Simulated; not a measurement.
# Fe4As4S4, a composed functional: a self-consistent calculation at fixed positions

Program: an electronic-structure code (development build), plane waves with its own PAW datasets. The cell is strained, with displaced atoms. It was generated, and needn't be a real material.

## Input

Lengths are in Å, energies in eV and positions fractional. Keys for the starting density, mixing and convergence are left out.

```yaml
crystal:
  lattice:
    - [5.847404, -0.100026, -0.080809]
    - [-0.098745, 5.762764, -0.113124]
    - [-2.300659, -0.068848, 5.513429]
  atoms:
    - { symbol: Fe, position: [0.288883, 0.965549, 0.264597] }
    - { symbol: Fe, position: [0.694631, 0.018342, 0.697422] }
    - { symbol: Fe, position: [0.271646, 0.525393, 0.789471] }
    - { symbol: Fe, position: [0.773194, 0.517162, 0.239195] }
    - { symbol: As, position: [0.176076, 0.401931, 0.381886] }
    - { symbol: As, position: [0.849942, 0.612061, 0.649173] }
    - { symbol: As, position: [0.174333, 0.14036, 0.857819] }
    - { symbol: As, position: [0.850758, 0.85605, 0.13739] }
    - { symbol: S, position: [0.351411, 0.655444, 0.167777] }
    - { symbol: S, position: [0.654387, 0.372104, 0.847145] }
    - { symbol: S, position: [0.32219, 0.871566, 0.652272] }
    - { symbol: S, position: [0.648872, 0.134335, 0.325729] }
kpoints:
  mp_grid: { grid: [4, 3, 4], shift: [0.0, 0.0, 0.0] }
magnetization:
  spin_polarized: false
scf:
  occupations: { method: fermi_dirac }
  lower_state_search: "off"
hamiltonian:
  pseudopotentials: { kind: paw }
  xc:
    exchange: { pbe: { weight: 1.0, kappa: 0.745, mu: 0.2797 } }
    correlation: { pbe: { weight: 1.0, beta: 0.0825 } }
basis:
  ecutwfc: 420
```

## Result

- Free energy: -41157.6091 eV per cell, -3429.8008 eV per atom (its zero depends on the PAW datasets)
- Energy extrapolated to zero smearing: -41157.5322 eV per cell
- Valence electrons: 148
- k-points at the start of the run: 26
- Spin: not polarised

Electrons near each atom are the smooth valence density's integral over a sphere (radii in Å: Fe 1.40, As 1.40, S 1.32). The spheres may overlap, only waves up to 11 Å⁻¹ are summed, and the values aren't ionic charges.

| Atom | Electrons |
|---|---|
| Fe 1 | 16.54 |
| Fe 2 | 16.05 |
| Fe 3 | 16.38 |
| Fe 4 | 16.35 |
| As 5 | 14.15 |
| As 6 | 14.17 |
| As 7 | 14.09 |
| As 8 | 14.22 |
| S 9 | 5.75 |
| S 10 | 5.48 |
| S 11 | 5.56 |
| S 12 | 5.48 |

Long-wave Fourier components of the smooth valence density, as its integral over the cell times exp(-iG·r), in electrons:

| h k l | d, Å | Re | Im |
|---|---|---|---|
| 0 1 0 | 5.757 | -3.98 | 6.82 |
| 0 0 1 | 5.478 | -2.00 | 0.24 |
| 1 0 0 | 5.361 | 8.88 | -2.92 |
| 1 0 -1 | 4.940 | -1.20 | 0.39 |
| 0 1 -1 | 4.050 | -0.08 | 2.21 |
| 1 -1 0 | 4.019 | 4.04 | -3.11 |
| 0 1 1 | 3.892 | 14.3 | 0.56 |
| 1 1 0 | 3.834 | -22.8 | 2.16 |
| 1 -1 -1 | 3.763 | 39.1 | -3.94 |
| 1 1 -1 | 3.736 | 34.0 | -3.81 |
| 1 0 1 | 3.240 | 2.85 | -5.41 |
| 1 0 -2 | 2.964 | -36.3 | 0.40 |
| 2 0 -1 | 2.909 | -12.0 | 3.38 |
| 1 -1 1 | 2.888 | -6.24 | -2.08 |

This state isn't known to be the ground state.
